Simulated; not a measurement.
# Cu4S8Tm4, r2SCAN: a self-consistent calculation at fixed positions

Program: an electronic-structure code (development build), plane waves with its own PAW datasets. The cell is disordered. It was generated, and needn't be a real material.

## Input

Lengths are in Å, energies in eV and positions fractional. Keys for the starting density, mixing and convergence are left out.

```yaml
crystal:
  lattice:
    - [6.465451, 0.950965, 0.283479]
    - [0.813118, 8.163162, 0.112196]
    - [0.272852, -0.143755, 6.995761]
  atoms:
    - { symbol: Cu, position: [0.817453, 0.549576, 0.33933] }
    - { symbol: Cu, position: [0.779678, 0.084861, 0.720537] }
    - { symbol: Cu, position: [0.533371, 0.855494, 0.415814] }
    - { symbol: Cu, position: [0.22882, 0.366633, 0.360451] }
    - { symbol: S, position: [0.392903, 0.964366, 0.968699] }
    - { symbol: S, position: [0.240019, 0.657944, 0.21845] }
    - { symbol: S, position: [0.769601, 0.39741, 0.657147] }
    - { symbol: S, position: [0.908009, 0.787297, 0.541341] }
    - { symbol: S, position: [0.680654, 0.015089, 0.137227] }
    - { symbol: S, position: [0.06584, 0.898263, 0.912371] }
    - { symbol: S, position: [0.408905, 0.143438, 0.5929] }
    - { symbol: S, position: [0.581347, 0.359775, 0.15636] }
    - { symbol: Tm, position: [0.076094, 0.033488, 0.308393] }
    - { symbol: Tm, position: [0.137827, 0.306374, 0.933226] }
    - { symbol: Tm, position: [0.328337, 0.611691, 0.669862] }
    - { symbol: Tm, position: [0.760682, 0.683138, 0.92233] }
kpoints:
  mp_grid: { grid: [3, 3, 3], shift: [0.0, 0.5, 0.0] }
magnetization:
  spin_polarized: false
scf:
  occupations: { method: fermi_dirac }
  lower_state_search: standard
hamiltonian:
  pseudopotentials: { kind: paw }
  xc: r2scan
basis:
  ecutwfc: 500
```

## Result

- Free energy: -85466.0719 eV per cell, -5341.6295 eV per atom (its zero depends on the PAW datasets)
- Energy extrapolated to zero smearing: -85465.4048 eV per cell
- Valence electrons: 216
- k-points at the start of the run: 14
- Spin: not polarised

Electrons near each atom are the smooth valence density's integral over a sphere (radii in Å: Cu 1.40, S 1.32, Tm 1.40). The spheres may overlap, only waves up to 11 Å⁻¹ are summed, and the values aren't ionic charges.

| Atom | Electrons |
|---|---|
| Cu 1 | 18.15 |
| Cu 2 | 18.15 |
| Cu 3 | 18.21 |
| Cu 4 | 18.26 |
| S 5 | 5.25 |
| S 6 | 5.08 |
| S 7 | 5.24 |
| S 8 | 5.27 |
| S 9 | 5.23 |
| S 10 | 5.29 |
| S 11 | 5.20 |
| S 12 | 5.02 |
| Tm 13 | 20.75 |
| Tm 14 | 20.75 |
| Tm 15 | 20.76 |
| Tm 16 | 20.76 |

Long-wave Fourier components of the smooth valence density, as the integral over the cell of the density times exp(-iG·r), in electrons:

| h k l | d, Å | Re | Im |
|---|---|---|---|
| 0 1 0 | 7.956 | -5.35 | 7.93 |
| 0 0 1 | 6.979 | -15.4 | -4.39 |
| 1 0 0 | 6.323 | 13.9 | -1.06 |
| 1 1 0 | 5.670 | -26.9 | -12.0 |
| 0 1 -1 | 5.307 | 2.00 | -5.59 |
| 0 1 1 | 5.188 | -5.39 | -10.8 |
| 1 0 1 | 4.890 | 3.42 | -1.85 |
| 1 1 1 | 4.530 | -39.4 | 14.3 |
| 1 0 -1 | 4.506 | 27.0 | 16.3 |
| 1 -1 0 | 4.449 | 28.9 | 33.4 |
| 1 1 -1 | 4.282 | 9.22 | -23.4 |
| 0 2 0 | 3.978 | 11.7 | -12.0 |
| 1 -1 1 | 3.878 | -10.6 | -25.3 |
| 1 2 0 | 3.813 | 38.7 | 3.14 |

This state isn't known to be the ground state. Spin polarisation was switched off, and a magnetic state may lie much lower.
